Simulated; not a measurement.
# P2SrV2, PBE +U with spin-orbit coupling: a self-consistent calculation at fixed positions

Program: an electronic-structure code (development build), plane waves with its own PAW datasets. The cell is a known structure type with other elements put in, at an estimated volume. It was generated, and needn't be a real material.

## Input

Lengths are in Å, energies in eV and positions fractional. Keys for the starting density, mixing and convergence are left out.

```yaml
crystal:
  lattice:
    - [0.0, 3.819635, 0.0]
    - [3.819635, 0.0, 0.0]
    - [1.909817, 1.909817, -5.844222]
  atoms:
    - { symbol: P, position: [0.3525, 0.3525, 0.295] }
    - { symbol: P, position: [0.6475, 0.6475, 0.705] }
    - { symbol: Sr, position: [0.0, 0.0, 0.0] }
    - { symbol: V, position: [0.75, 0.25, 0.5], spin: 2, spin_axis: [0.29664, 0.29664, -0.90775] }
    - { symbol: V, position: [0.25, 0.75, 0.5], spin: -2, spin_axis: [0.29664, 0.29664, -0.90775] }
kpoints:
  mp_grid: { grid: [5, 5, 3], shift: [0.5, 0.5, 0.5] }
magnetization:
  noncollinear: true
  spin_orbit: true
scf:
  occupations: { method: fermi_dirac }
hamiltonian:
  pseudopotentials: { kind: paw_fr }
  xc: pbe
  hubbard:
    projectors: all-electron-ortho-atomic
    sites: [{ species: V, l: d, u_eff: 4.33 }]
basis:
  ecutwfc: 420
```

## Result

- Free energy: -10875.9170 eV per cell, -2175.1834 eV per atom (its zero depends on the PAW datasets)
- Energy extrapolated to zero smearing: -10875.8743 eV per cell
- Valence electrons: 46
- k-points at the start of the run: 45
- Spin: spinor wavefunctions
- Total spin moment of the cell: about (0.0, 0.0, 0.0) μB

Electrons near each atom are the smooth valence density's integral over a sphere (radii in Å: P 1.39, Sr 1.40, V 1.40). The spheres may overlap, only waves up to 11 Å⁻¹ are summed, and the values aren't ionic charges. The spin moments are the program's own, under a smooth weight round each atom that overlaps its neighbours', so an atom can show some of a neighbour's spin and they needn't add up to the total.

| Atom | Electrons | Spin moment (x, y, z), μB |
|---|---|---|
| P 1 | 5.23 | 0.00, 0.00, 0.00 |
| P 2 | 5.23 | 0.00, 0.00, 0.00 |
| Sr 3 | 8.10 | 0.00, 0.00, 0.00 |
| V 4 | 12.92 | 0.03, 0.03, -1.90 |
| V 5 | 12.92 | -0.03, -0.03, 1.90 |

Eigenvalues of the Hubbard occupation matrices (spin and orbital together):

- V 4 3d: 0.12 0.16 0.17 0.18 0.20 0.37 0.56 0.60 0.84 0.89
- V 5 3d: 0.12 0.16 0.17 0.18 0.20 0.37 0.56 0.60 0.84 0.89

Long-wave Fourier components of the smooth valence density, as its integral over the cell times exp(-iG·r), in electrons:

| h k l | d, Å | Re | Im |
|---|---|---|---|
| 0 0 1 | 5.844 | -17.2 | 0.00 |
| 0 1 0 | 3.631 | 2.54 | 0.00 |
| 1 0 0 | 3.631 | 2.54 | 0.00 |
| 0 1 1 | 3.631 | 2.54 | 0.00 |
| 1 0 1 | 3.631 | 2.54 | 0.00 |
| 0 0 2 | 2.922 | 17.9 | 0.00 |
| 0 1 -1 | 2.728 | 6.86 | 0.00 |
| 1 0 -1 | 2.728 | 6.86 | 0.00 |
| 0 1 2 | 2.728 | 6.86 | 0.00 |
| 1 0 2 | 2.728 | 6.86 | 0.00 |
| 1 -1 0 | 2.701 | -8.54 | 0.00 |
| 1 1 1 | 2.701 | -8.54 | 0.00 |
| 1 1 0 | 2.452 | 17.1 | 0.00 |
| 1 -1 1 | 2.452 | 17.1 | 0.00 |

This state isn't known to be the ground state.
